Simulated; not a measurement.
# H4La4S4Rb2, a composed functional: a self-consistent calculation at fixed positions

Program: an electronic-structure code (development build), plane waves with its own PAW datasets. The cell is a stack of two films. It was generated, and needn't be a real material.

## Input

Lengths are in Å, energies in eV and positions fractional. Keys for the starting density, mixing and convergence are left out.

```yaml
crystal:
  lattice:
    - [4.238918, 0.021742, -0.152472]
    - [2.100628, -3.600482, -0.15431]
    - [-0.837531, 0.495206, 22.548734]
  atoms:
    - { symbol: H, position: [0.769345, 0.640069, 0.095223] }
    - { symbol: H, position: [0.17266, 0.923789, 0.232087] }
    - { symbol: H, position: [0.121318, 0.965209, 0.030872] }
    - { symbol: H, position: [0.458399, 0.325016, 0.17091] }
    - { symbol: La, position: [0.374817, 0.301331, 0.079155] }
    - { symbol: La, position: [0.701701, 0.627987, 0.209636] }
    - { symbol: La, position: [0.180548, 0.585875, 0.49747] }
    - { symbol: La, position: [0.615283, 0.847511, 0.866597] }
    - { symbol: S, position: [0.552805, 0.898962, 0.575175] }
    - { symbol: S, position: [0.931741, 0.268302, 0.930979] }
    - { symbol: S, position: [0.872945, 0.245679, 0.425867] }
    - { symbol: S, position: [0.195232, 0.577934, 0.791562] }
    - { symbol: Rb, position: [0.563969, 0.859957, 0.335894] }
    - { symbol: Rb, position: [0.887882, 0.247547, 0.684922] }
kpoints:
  mp_grid: { grid: [5, 5, 1], shift: [0.5, 0.0, 0.5] }
magnetization:
  spin_polarized: false
scf:
  occupations: { method: gaussian, width: 0.0611 }
  lower_state_search: "off"
hamiltonian:
  pseudopotentials: { kind: paw }
  xc:
    exchange: { pbe: { weight: 1.0, kappa: 1.218, mu: 0.1743 } }
    correlation: { pbe: { weight: 1.0, beta: 0.0704 } }
basis:
  ecutwfc: 420
```

## Result

- Free energy: -34966.2934 eV per cell, -2497.5924 eV per atom (its zero depends on the PAW datasets)
- Energy extrapolated to zero smearing: -34966.2910 eV per cell
- Valence electrons: 90
- k-points at the start of the run: 13
- Spin: not polarised

Electrons near each atom are the smooth valence density's integral over a sphere (radii in Å: H 0.66, La 1.40, S 1.32, Rb 1.40). The spheres may overlap, only waves up to 11 Å⁻¹ are summed, and the values aren't ionic charges.

| Atom | Electrons |
|---|---|
| H 1 | 0.65 |
| H 2 | 0.66 |
| H 3 | 0.60 |
| H 4 | 0.71 |
| La 5 | 8.16 |
| La 6 | 8.29 |
| La 7 | 8.16 |
| La 8 | 8.23 |
| S 9 | 5.28 |
| S 10 | 5.36 |
| S 11 | 5.39 |
| S 12 | 5.33 |
| Rb 13 | 7.55 |
| Rb 14 | 7.47 |

Long-wave Fourier components of the smooth valence density, as its integral over the cell times exp(-iG·r), in electrons:

| h k l | d, Å | Re | Im |
|---|---|---|---|
| 0 0 1 | 22.488 | -0.68 | -1.50 |
| 0 0 2 | 11.244 | 1.23 | 3.11 |
| 0 0 3 | 7.496 | -12.0 | 0.43 |
| 0 0 4 | 5.622 | -3.93 | 0.10 |
| 0 0 5 | 4.497 | -8.30 | -5.81 |
| 0 0 6 | 3.748 | 0.16 | -10.2 |
| 1 0 0 | 3.670 | -3.88 | 6.49 |
| 1 0 -1 | 3.646 | -4.91 | -8.28 |
| 1 1 -1 | 3.632 | -1.11 | -4.21 |
| 1 1 0 | 3.629 | -8.75 | -6.12 |
| 0 1 0 | 3.609 | -3.30 | 1.87 |
| 1 0 1 | 3.599 | -1.64 | 7.73 |
| 0 1 -1 | 3.588 | -4.78 | -5.69 |
| 1 1 -2 | 3.543 | -2.53 | 10.0 |

This state isn't known to be the ground state.
